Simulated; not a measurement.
# Na2As4In2K4, a composed functional: a self-consistent calculation at fixed positions

Program: an electronic-structure code (development build), plane waves with its own PAW datasets. The cell is strained, with displaced atoms. It was generated, and needn't be a real material.

## Input

Lengths are in Å, energies in eV and positions fractional. Keys for the starting density, mixing and convergence are left out.

```yaml
crystal:
  lattice:
    - [0.003658, 0.017962, 6.722528]
    - [6.785803, 0.024563, 0.003652]
    - [3.418802, 7.611703, -3.339196]
  atoms:
    - { symbol: Na, position: [0.253825, 0.988346, 0.999828] }
    - { symbol: Na, position: [0.743488, 0.00793, 0.985434] }
    - { symbol: As, position: [0.601079, 0.627544, 0.195411] }
    - { symbol: As, position: [0.393037, 0.388476, 0.801391] }
    - { symbol: As, position: [0.88238, 0.822023, 0.801467] }
    - { symbol: As, position: [0.102713, 0.200971, 0.197484] }
    - { symbol: In, position: [0.751712, 0.498325, 0.011076] }
    - { symbol: In, position: [0.24861, 0.4793, 0.014804] }
    - { symbol: K, position: [0.812819, 0.400196, 0.632952] }
    - { symbol: K, position: [0.175841, 0.578709, 0.353297] }
    - { symbol: K, position: [0.686764, 0.070499, 0.338961] }
    - { symbol: K, position: [0.314533, 0.937722, 0.65331] }
kpoints:
  mp_grid: { grid: [3, 3, 3], shift: [0.5, 0.5, 0.0] }
magnetization:
  spin_polarized: false
scf:
  occupations: { method: gaussian, width: 0.0123 }
  lower_state_search: "off"
hamiltonian:
  pseudopotentials: { kind: paw }
  xc: { exchange: r2scan, correlation: pbesol }
basis:
  ecutwfc: 500
```

## Result

- Free energy: -39894.6941 eV per cell, -3324.5578 eV per atom (its zero depends on the PAW datasets)
- Energy extrapolated to zero smearing: -39894.6941 eV per cell
- Valence electrons: 140
- k-points at the start of the run: 14
- Spin: not polarised

Electrons near each atom are the smooth valence density's integral over a sphere (radii in Å: Na 1.40, As 1.40, In 1.40, K 1.40). The spheres may overlap, only waves up to 11 Å⁻¹ are summed, and the values aren't ionic charges.

| Atom | Electrons |
|---|---|
| Na 1 | 8.33 |
| Na 2 | 8.34 |
| As 3 | 14.14 |
| As 4 | 14.09 |
| As 5 | 14.09 |
| As 6 | 14.22 |
| In 7 | 11.50 |
| In 8 | 11.50 |
| K 9 | 7.83 |
| K 10 | 7.84 |
| K 11 | 7.84 |
| K 12 | 7.84 |

Long-wave Fourier components of the smooth valence density, as the integral over the cell of the density times exp(-iG·r), in electrons:

| h k l | d, Å | Re | Im |
|---|---|---|---|
| 0 0 1 | 7.608 | 39.6 | -1.57 |
| 0 1 1 | 6.214 | -14.1 | 3.79 |
| 0 1 0 | 6.181 | -14.7 | -2.24 |
| 1 0 0 | 6.161 | -0.62 | 0.85 |
| 1 0 -1 | 6.137 | -0.66 | 1.02 |
| 1 1 0 | 4.778 | -2.61 | 0.16 |
| 1 -1 -1 | 4.773 | 0.89 | -0.22 |
| 0 1 2 | 4.077 | -4.62 | 3.20 |
| 1 1 1 | 4.063 | -27.8 | 2.18 |
| 1 0 1 | 4.059 | -1.92 | -0.98 |
| 0 1 -1 | 4.048 | -1.08 | -3.77 |
| 1 -1 -2 | 4.046 | -23.5 | -4.96 |
| 1 -1 0 | 4.041 | 24.9 | 4.20 |
| 1 0 -2 | 4.039 | 2.40 | -0.24 |

This state isn't known to be the ground state.
